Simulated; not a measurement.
# Cd2Al4O8, PBE: a self-consistent calculation at fixed positions

Program: an electronic-structure code (development build), plane waves with its own PAW datasets. The cell is a known structure type with other elements put in, at an estimated volume. It was generated, and needn't be a real material.

## Input

Lengths are in Å, energies in eV and positions fractional. Keys for the starting density, mixing and convergence are left out.

```yaml
crystal:
  lattice:
    - [0.0, 4.276443, 4.276443]
    - [4.276443, 0.0, 4.276443]
    - [4.276443, 4.276443, 0.0]
  atoms:
    - { symbol: Cd, position: [0.0, 0.0, 0.0] }
    - { symbol: Cd, position: [0.25, 0.25, 0.25] }
    - { symbol: Al, position: [0.625, 0.625, 0.625] }
    - { symbol: Al, position: [0.125, 0.625, 0.625] }
    - { symbol: Al, position: [0.625, 0.625, 0.125] }
    - { symbol: Al, position: [0.625, 0.125, 0.625] }
    - { symbol: O, position: [0.375, 0.375, 0.375] }
    - { symbol: O, position: [0.375, 0.875, 0.875] }
    - { symbol: O, position: [0.375, 0.375, 0.875] }
    - { symbol: O, position: [0.875, 0.375, 0.875] }
    - { symbol: O, position: [0.875, 0.375, 0.375] }
    - { symbol: O, position: [0.875, 0.875, 0.875] }
    - { symbol: O, position: [0.375, 0.875, 0.375] }
    - { symbol: O, position: [0.875, 0.875, 0.375] }
kpoints:
  mp_grid: { grid: [4, 4, 4], shift: [0.0, 0.0, 0.0] }
magnetization:
  spin_polarized: false
scf:
  occupations: { method: fermi_dirac, width: 0.0182 }
  lower_state_search: "off"
hamiltonian:
  pseudopotentials: { kind: paw }
  xc: pbe
basis:
  ecutwfc: 420
```

## Result

- Free energy: -23200.4875 eV per cell, -1657.1777 eV per atom (its zero depends on the PAW datasets)
- Energy extrapolated to zero smearing: -23200.4875 eV per cell
- Valence electrons: 100
- k-points at the start of the run: 8
- Spin: not polarised

Electrons near each atom are the smooth valence density's integral over a sphere (radii in Å: Cd 1.40, Al 1.40, O 0.95). The spheres may overlap, only waves up to 11 Å⁻¹ are summed, and the values aren't ionic charges.

| Atom | Electrons |
|---|---|
| Cd 1 | 20.33 |
| Cd 2 | 20.33 |
| Al 3 | 2.27 |
| Al 4 | 2.27 |
| Al 5 | 2.27 |
| Al 6 | 2.27 |
| O 7 | 5.77 |
| O 8 | 5.77 |
| O 9 | 5.77 |
| O 10 | 5.77 |
| O 11 | 5.77 |
| O 12 | 5.77 |
| O 13 | 5.77 |
| O 14 | 5.77 |

Long-wave Fourier components of the smooth valence density, as its integral over the cell times exp(-iG·r), in electrons:

| h k l | d, Å | Re | Im |
|---|---|---|---|
| 0 1 0 | 4.938 | 14.8 | -14.8 |
| 1 0 0 | 4.938 | 14.8 | -14.8 |
| 1 1 1 | 4.938 | 14.8 | 14.8 |
| 0 0 1 | 4.938 | 14.8 | -14.8 |
| 1 2 1 | 3.024 | 27.1 | 0.00 |
| 2 1 1 | 3.024 | 27.1 | 0.00 |
| 0 1 -1 | 3.024 | 27.1 | 0.00 |
| 1 0 -1 | 3.024 | 27.1 | 0.00 |
| 1 1 2 | 3.024 | 27.1 | 0.00 |
| 1 -1 0 | 3.024 | 27.1 | 0.00 |
| 0 2 1 | 2.579 | 12.2 | 12.2 |
| 1 2 0 | 2.579 | 12.2 | 12.2 |
| 1 2 2 | 2.579 | 12.2 | -12.2 |
| 1 -1 1 | 2.579 | 12.2 | -12.2 |

This state isn't known to be the ground state.
